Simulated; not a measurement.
# SnMg2Ga2B2O6, r2SCAN: a self-consistent calculation at fixed positions

Program: an electronic-structure code (development build), plane waves with its own PAW datasets. The cell is a stack of two films. It was generated, and needn't be a real material.

## Input

Lengths are in Å, energies in eV and positions fractional. Keys for the starting density, mixing and convergence are left out.

```yaml
crystal:
  lattice:
    - [4.732903, -0.070551, -0.043067]
    - [2.427548, -4.227052, 0.054351]
    - [-0.084594, -0.172114, 8.951679]
  atoms:
    - { symbol: Sn, position: [0.085158, 0.720727, 0.231587] }
    - { symbol: Mg, position: [0.378519, 0.006024, 0.345657] }
    - { symbol: Mg, position: [0.757553, 0.331465, 0.109808] }
    - { symbol: Ga, position: [0.602272, 0.08481, 0.758477] }
    - { symbol: Ga, position: [0.286128, 0.737151, 0.533325] }
    - { symbol: B, position: [0.966172, 0.400641, 0.649625] }
    - { symbol: B, position: [0.26555, 0.735424, 0.895798] }
    - { symbol: O, position: [0.941964, 0.719839, 0.655884] }
    - { symbol: O, position: [0.254711, 0.101587, 0.650693] }
    - { symbol: O, position: [0.648696, 0.407627, 0.650648] }
    - { symbol: O, position: [0.327696, 0.400004, 0.896746] }
    - { symbol: O, position: [0.981359, 0.037011, 0.899705] }
    - { symbol: O, position: [0.579465, 0.775454, 0.903958] }
kpoints:
  mp_grid: { grid: [5, 4, 2], shift: [0.0, 0.5, 0.0] }
magnetization:
  spin_polarized: false
scf:
  occupations: { method: methfessel_paxton, width: 0.0342 }
  lower_state_search: "off"
hamiltonian:
  pseudopotentials: { kind: paw }
  xc: r2scan
basis:
  ecutwfc: 500
```

## Result

- Free energy: -21199.8655 eV per cell, -1630.7589 eV per atom (its zero depends on the PAW datasets)
- Energy extrapolated to zero smearing: -21199.8655 eV per cell
- Valence electrons: 102
- k-points at the start of the run: 20
- Spin: not polarised

Electrons near each atom are the smooth valence density's integral over a sphere (radii in Å: Sn 1.40, Mg 1.40, Ga 1.40, B 1.15, O 0.95). The spheres may overlap, only waves up to 11 Å⁻¹ are summed, and the values aren't ionic charges.

| Atom | Electrons |
|---|---|
| Sn 1 | 12.33 |
| Mg 2 | 9.01 |
| Mg 3 | 8.73 |
| Ga 4 | 13.07 |
| Ga 5 | 12.46 |
| B 6 | 4.32 |
| B 7 | 4.10 |
| O 8 | 5.84 |
| O 9 | 5.94 |
| O 10 | 5.87 |
| O 11 | 5.78 |
| O 12 | 5.85 |
| O 13 | 5.71 |

Long-wave Fourier components of the smooth valence density, as its integral over the cell times exp(-iG·r), in electrons:

| h k l | d, Å | Re | Im |
|---|---|---|---|
| 0 0 1 | 8.946 | -3.01 | 16.5 |
| 0 0 2 | 4.473 | -13.1 | -5.20 |
| 0 1 0 | 4.188 | 9.32 | 8.90 |
| 1 1 0 | 4.173 | 11.5 | 5.75 |
| 1 0 0 | 4.067 | -5.97 | -8.65 |
| 0 1 1 | 3.849 | 4.53 | -5.91 |
| 1 1 1 | 3.784 | -3.14 | -0.13 |
| 1 1 -1 | 3.779 | 7.02 | 9.17 |
| 1 0 -1 | 3.752 | 10.3 | 26.1 |
| 0 1 -1 | 3.739 | -11.5 | -15.8 |
| 1 0 1 | 3.655 | -4.60 | 4.48 |
| 0 1 2 | 3.116 | -12.1 | 19.6 |
| 1 0 -2 | 3.063 | -11.2 | 3.35 |
| 1 1 2 | 3.054 | 11.7 | -27.6 |

This state isn't known to be the ground state.
